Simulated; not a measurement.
# Ni8Nd4, r2SCAN: a self-consistent calculation at fixed positions

Program: an electronic-structure code (development build), plane waves with its own PAW datasets. The cell is a known structure type with other elements put in, at an estimated volume. It was generated, and needn't be a real material.

## Input

Lengths are in Å, energies in eV and positions fractional. Keys for the starting density, mixing and convergence are left out.

```yaml
crystal:
  lattice:
    - [5.085633, 0.0, 0.0]
    - [-2.542817, 4.404288, 0.0]
    - [0.0, 0.0, 8.45024]
  atoms:
    - { symbol: Ni, position: [0.0, 0.0, 0.0] }
    - { symbol: Ni, position: [0.0, 0.0, 0.5] }
    - { symbol: Ni, position: [0.833, 0.666, 0.25] }
    - { symbol: Ni, position: [0.167, 0.833, 0.75] }
    - { symbol: Ni, position: [0.334, 0.167, 0.25] }
    - { symbol: Ni, position: [0.167, 0.334, 0.75] }
    - { symbol: Ni, position: [0.833, 0.167, 0.25] }
    - { symbol: Ni, position: [0.666, 0.833, 0.75] }
    - { symbol: Nd, position: [0.3333, 0.6667, 0.063] }
    - { symbol: Nd, position: [0.6666, 0.3333, 0.563] }
    - { symbol: Nd, position: [0.3333, 0.6667, 0.437] }
    - { symbol: Nd, position: [0.6667, 0.3334, 0.937] }
kpoints:
  mp_grid: { grid: [4, 4, 2], shift: [0.0, 0.0, 0.0] }
magnetization:
  spin_polarized: false
scf:
  occupations: { method: fermi_dirac }
  lower_state_search: standard
hamiltonian:
  pseudopotentials: { kind: paw }
  xc: r2scan
basis:
  ecutwfc: 500
```

## Result

- Free energy: -76136.1883 eV per cell, -6344.6824 eV per atom (its zero depends on the PAW datasets)
- Energy extrapolated to zero smearing: -76135.5178 eV per cell
- Valence electrons: 200
- k-points at the start of the run: 14
- Spin: not polarised

Electrons near each atom are the smooth valence density's integral over a sphere (radii in Å: Ni 1.38, Nd 1.40). The spheres may overlap, only waves up to 11 Å⁻¹ are summed, and the values aren't ionic charges.

| Atom | Electrons |
|---|---|
| Ni 1 | 17.76 |
| Ni 2 | 17.76 |
| Ni 3 | 17.77 |
| Ni 4 | 17.77 |
| Ni 5 | 17.77 |
| Ni 6 | 17.77 |
| Ni 7 | 17.77 |
| Ni 8 | 17.77 |
| Nd 9 | 11.73 |
| Nd 10 | 11.73 |
| Nd 11 | 11.73 |
| Nd 12 | 11.73 |

Long-wave Fourier components of the smooth valence density, as the integral over the cell of the density times exp(-iG·r), in electrons:

| h k l | d, Å | Re | Im |
|---|---|---|---|
| 1 -1 0 | 4.404 | 27.9 | -0.01 |
| 0 1 0 | 4.404 | 27.9 | 0.00 |
| 1 0 0 | 4.404 | 27.9 | 0.00 |
| 0 0 2 | 4.225 | -36.2 | 0.00 |
| 1 -1 1 | 3.906 | -14.9 | 0.00 |
| 1 -1 -1 | 3.906 | 14.9 | 0.00 |
| 0 1 1 | 3.906 | -14.9 | 0.00 |
| 0 1 -1 | 3.906 | 14.9 | 0.00 |
| 1 0 1 | 3.906 | 14.9 | 0.00 |
| 1 0 -1 | 3.906 | -14.9 | 0.00 |
| 1 -1 2 | 3.049 | 4.65 | 0.00 |
| 1 -1 -2 | 3.049 | 4.65 | 0.00 |
| 0 1 2 | 3.049 | 4.65 | 0.00 |
| 0 1 -2 | 3.049 | 4.65 | 0.00 |

This state isn't known to be the ground state. Spin polarisation was switched off, and a magnetic state may lie much lower.
